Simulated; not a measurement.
# O9B3Ca2Na2, a composed functional: a self-consistent calculation at fixed positions

Program: an electronic-structure code (development build), plane waves with its own PAW datasets. The cell is a known structure type with other elements put in, at an estimated volume. It was generated, and needn't be a real material.

## Input

Lengths are in Å, energies in eV and positions fractional. Keys for the starting density, mixing and convergence are left out.

```yaml
crystal:
  lattice:
    - [-5.00275, 0.0, 0.0]
    - [0.0, -5.568226, 3.585589]
    - [0.0, 5.568226, 3.585589]
  atoms:
    - { symbol: O, position: [0.5, 0.879, 0.2752] }
    - { symbol: O, position: [0.5, 0.2752, 0.879] }
    - { symbol: O, position: [0.2747, 0.87226, 0.56374] }
    - { symbol: O, position: [0.7253, 0.56374, 0.87226] }
    - { symbol: O, position: [0.7253, 0.87226, 0.56374] }
    - { symbol: O, position: [0.2747, 0.56374, 0.87226] }
    - { symbol: B, position: [0.5, 0.8768, 0.4672] }
    - { symbol: B, position: [0.5, 0.4672, 0.8768] }
    - { symbol: O, position: [0.0, 0.0437, 0.0437] }
    - { symbol: O, position: [0.0, 0.2116, 0.4142] }
    - { symbol: O, position: [0.0, 0.4142, 0.2116] }
    - { symbol: B, position: [0.0, 0.2273, 0.2273] }
    - { symbol: Ca, position: [0.0, 0.21475, 0.78111] }
    - { symbol: Ca, position: [0.0, 0.78111, 0.21475] }
    - { symbol: Na, position: [0.5, 0.9293, 0.9293] }
    - { symbol: Na, position: [0.0, 0.6154, 0.6154] }
kpoints:
  mp_grid: { grid: [4, 3, 3], shift: [0.5, 0.5, 0.5] }
magnetization:
  spin_polarized: false
scf:
  occupations: { method: fermi_dirac }
  lower_state_search: "off"
hamiltonian:
  pseudopotentials: { kind: paw }
  xc: { exchange: r2scan, correlation: pbe }
basis:
  ecutwfc: 500
```

## Result

- Free energy: -12219.9985 eV per cell, -763.7499 eV per atom (its zero depends on the PAW datasets)
- Energy extrapolated to zero smearing: -12219.8387 eV per cell
- Valence electrons: 101
- k-points at the start of the run: 8
- Spin: not polarised

Electrons near each atom are the smooth valence density's integral over a sphere (radii in Å: O 0.95, B 1.15, Ca 1.40, Na 1.40). The spheres may overlap, only waves up to 11 Å⁻¹ are summed, and the values aren't ionic charges.

| Atom | Electrons |
|---|---|
| O 1 | 5.90 |
| O 2 | 5.90 |
| O 3 | 5.89 |
| O 4 | 5.89 |
| O 5 | 5.89 |
| O 6 | 5.89 |
| B 7 | 6.55 |
| B 8 | 6.55 |
| O 9 | 5.90 |
| O 10 | 5.91 |
| O 11 | 5.91 |
| B 12 | 6.53 |
| Ca 13 | 8.41 |
| Ca 14 | 8.41 |
| Na 15 | 8.28 |
| Na 16 | 8.45 |

Long-wave Fourier components of the smooth valence density, as its integral over the cell times exp(-iG·r), in electrons:

| h k l | d, Å | Re | Im |
|---|---|---|---|
| 0 0 1 | 6.029 | 6.98 | 8.69 |
| 0 1 0 | 6.029 | 6.98 | 8.69 |
| 0 1 -1 | 5.568 | -8.25 | 0.00 |
| 1 0 0 | 5.003 | 15.4 | 0.00 |
| 1 0 1 | 3.850 | -9.43 | -9.87 |
| 1 0 -1 | 3.850 | -9.43 | 9.87 |
| 1 1 0 | 3.850 | -9.43 | -9.87 |
| 1 -1 0 | 3.850 | -9.43 | 9.87 |
| 1 1 -1 | 3.721 | 9.53 | 0.00 |
| 1 -1 1 | 3.721 | 9.53 | 0.00 |
| 0 1 1 | 3.586 | -0.52 | -15.6 |
| 0 1 -2 | 3.297 | -2.33 | 8.55 |
| 0 2 -1 | 3.297 | -2.33 | -8.55 |
| 0 0 2 | 3.015 | -1.33 | 7.63 |

This state isn't known to be the ground state.
